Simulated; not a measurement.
# S4Ba2Ir2, r2SCAN with spin-orbit coupling: a self-consistent calculation at fixed positions

Program: an electronic-structure code (development build), plane waves with its own PAW datasets. The cell is a known structure type with other elements put in, then strained and with its atoms displaced. It was generated, and needn't be a real material.

## Input

Lengths are in Å, energies in eV and positions fractional. Keys for the starting density, mixing and convergence are left out.

```yaml
crystal:
  lattice:
    - [4.476495, -0.142462, 0.140528]
    - [-0.142462, 4.592851, 0.034014]
    - [0.282103, 0.068281, 9.283111]
  atoms:
    - { symbol: S, position: [0.771826, 0.259591, 0.482802] }
    - { symbol: S, position: [0.223329, 0.723984, 0.505216] }
    - { symbol: S, position: [0.255799, 0.321336, 0.16796] }
    - { symbol: S, position: [0.741675, 0.73951, 0.844258] }
    - { symbol: Ba, position: [0.264957, 0.233298, 0.817913] }
    - { symbol: Ba, position: [0.74173, 0.760329, 0.194759] }
    - { symbol: Ir, position: [0.336168, 0.236931, 0.364701] }
    - { symbol: Ir, position: [0.749716, 0.778531, 0.559353] }
kpoints:
  mp_grid: { grid: [4, 4, 2], shift: [0.5, 0.5, 0.0] }
magnetization:
  noncollinear: true
  spin_orbit: true
scf:
  occupations: { method: fermi_dirac, width: 0.1031 }
hamiltonian:
  pseudopotentials: { kind: paw_fr }
  xc: r2scan
basis:
  ecutwfc: 500
```

## Result

- Free energy: -39378.5017 eV per cell, -4922.3127 eV per atom (its zero depends on the PAW datasets)
- Energy extrapolated to zero smearing: -39378.4400 eV per cell
- Valence electrons: 78
- k-points at the start of the run: 16
- Spin: spinor wavefunctions, with every site's spin moment under 0.01 μB

Electrons near each atom are the smooth valence density's integral over a sphere (radii in Å: S 1.32, Ba 1.40, Ir 1.40). The spheres may overlap, only waves up to 11 Å⁻¹ are summed, and the values aren't ionic charges.

| Atom | Electrons |
|---|---|
| S 1 | 5.62 |
| S 2 | 5.59 |
| S 3 | 6.14 |
| S 4 | 5.32 |
| Ba 5 | 7.33 |
| Ba 6 | 7.40 |
| Ir 7 | 16.51 |
| Ir 8 | 16.18 |

Long-wave Fourier components of the smooth valence density, as its integral over the cell times exp(-iG·r), in electrons:

| h k l | d, Å | Re | Im |
|---|---|---|---|
| 0 0 1 | 9.269 | -24.0 | -7.08 |
| 0 0 2 | 4.634 | 3.93 | 5.95 |
| 0 1 0 | 4.585 | 1.39 | 0.40 |
| 1 0 0 | 4.463 | -6.86 | 2.04 |
| 0 1 1 | 4.139 | -13.7 | -1.66 |
| 1 0 1 | 4.123 | -6.45 | -0.07 |
| 0 1 -1 | 4.081 | 8.47 | -4.65 |
| 1 0 -1 | 3.927 | 11.6 | -9.14 |
| 1 0 2 | 3.320 | 18.0 | 3.37 |
| 1 -1 0 | 3.305 | 27.4 | -3.32 |
| 0 1 2 | 3.289 | 19.8 | 9.75 |
| 0 1 -2 | 3.231 | -17.8 | 8.30 |
| 1 -1 1 | 3.147 | -7.02 | -0.01 |
| 1 0 -2 | 3.119 | -12.9 | 14.2 |

This state isn't known to be the ground state.
